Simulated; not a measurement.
# F4Ge, revPBE: a self-consistent calculation at fixed positions

Program: an electronic-structure code (development build), plane waves with its own PAW datasets. The cell is a slab in vacuum. It was generated, and needn't be a real material.

## Input

Lengths are in Å, energies in eV and positions fractional. Keys for the starting density, mixing and convergence are left out.

```yaml
crystal:
  lattice:
    - [4.6581, 0.0, 0.0]
    - [-1.537096, -4.488651, 0.0]
    - [0.0, 0.0, 12.90561]
  atoms:
    - { symbol: F, position: [0.074806, 0.059201, 0.149114] }
    - { symbol: F, position: [0.549897, 0.918909, 0.050666] }
    - { symbol: F, position: [0.903948, 0.547752, 0.051899] }
    - { symbol: F, position: [0.551445, 0.562479, 0.242751] }
    - { symbol: Ge, position: [0.905303, 0.902132, 0.055019] }
kpoints:
  mp_grid: { grid: [4, 4, 1], shift: [0.5, 0.0, 0.0] }
magnetization:
  spin_polarized: false
scf:
  occupations: { method: fermi_dirac }
  lower_state_search: "off"
hamiltonian:
  pseudopotentials: { kind: paw }
  xc: revpbe
basis:
  ecutwfc: 420
```

## Result

- Free energy: -7533.4147 eV per cell, -1506.6829 eV per atom (its zero depends on the PAW datasets)
- Energy extrapolated to zero smearing: -7533.2904 eV per cell
- Valence electrons: 42
- k-points at the start of the run: 8
- Spin: not polarised

Electrons near each atom are the smooth valence density's integral over a sphere (radii in Å: F 0.96, Ge 1.40). The spheres may overlap, only waves up to 11 Å⁻¹ are summed, and the values aren't ionic charges.

| Atom | Electrons |
|---|---|
| F 1 | 6.91 |
| F 2 | 6.75 |
| F 3 | 6.75 |
| F 4 | 6.42 |
| Ge 5 | 15.89 |

Long-wave Fourier components of the smooth valence density, as its integral over the cell times exp(-iG·r), in electrons:

| h k l | d, Å | Re | Im |
|---|---|---|---|
| 0 0 1 | 12.906 | 30.0 | -21.6 |
| 0 0 2 | 6.453 | 11.4 | -22.8 |
| 0 1 0 | 4.489 | 8.51 | 11.5 |
| 1 0 0 | 4.407 | 7.90 | 10.9 |
| 0 0 3 | 4.302 | 6.05 | -15.5 |
| 0 1 1 | 4.239 | 15.3 | 7.65 |
| 0 1 -1 | 4.239 | 6.82 | 11.0 |
| 1 0 1 | 4.170 | 14.1 | 7.94 |
| 1 0 -1 | 4.170 | 7.17 | 10.7 |
| 1 -1 0 | 3.825 | 14.6 | -0.70 |
| 0 1 2 | 3.685 | 14.8 | -3.05 |
| 0 1 -2 | 3.685 | 5.29 | 16.5 |
| 1 -1 1 | 3.667 | 5.88 | -12.5 |
| 1 -1 -1 | 3.667 | 6.40 | 10.9 |

This state isn't known to be the ground state.
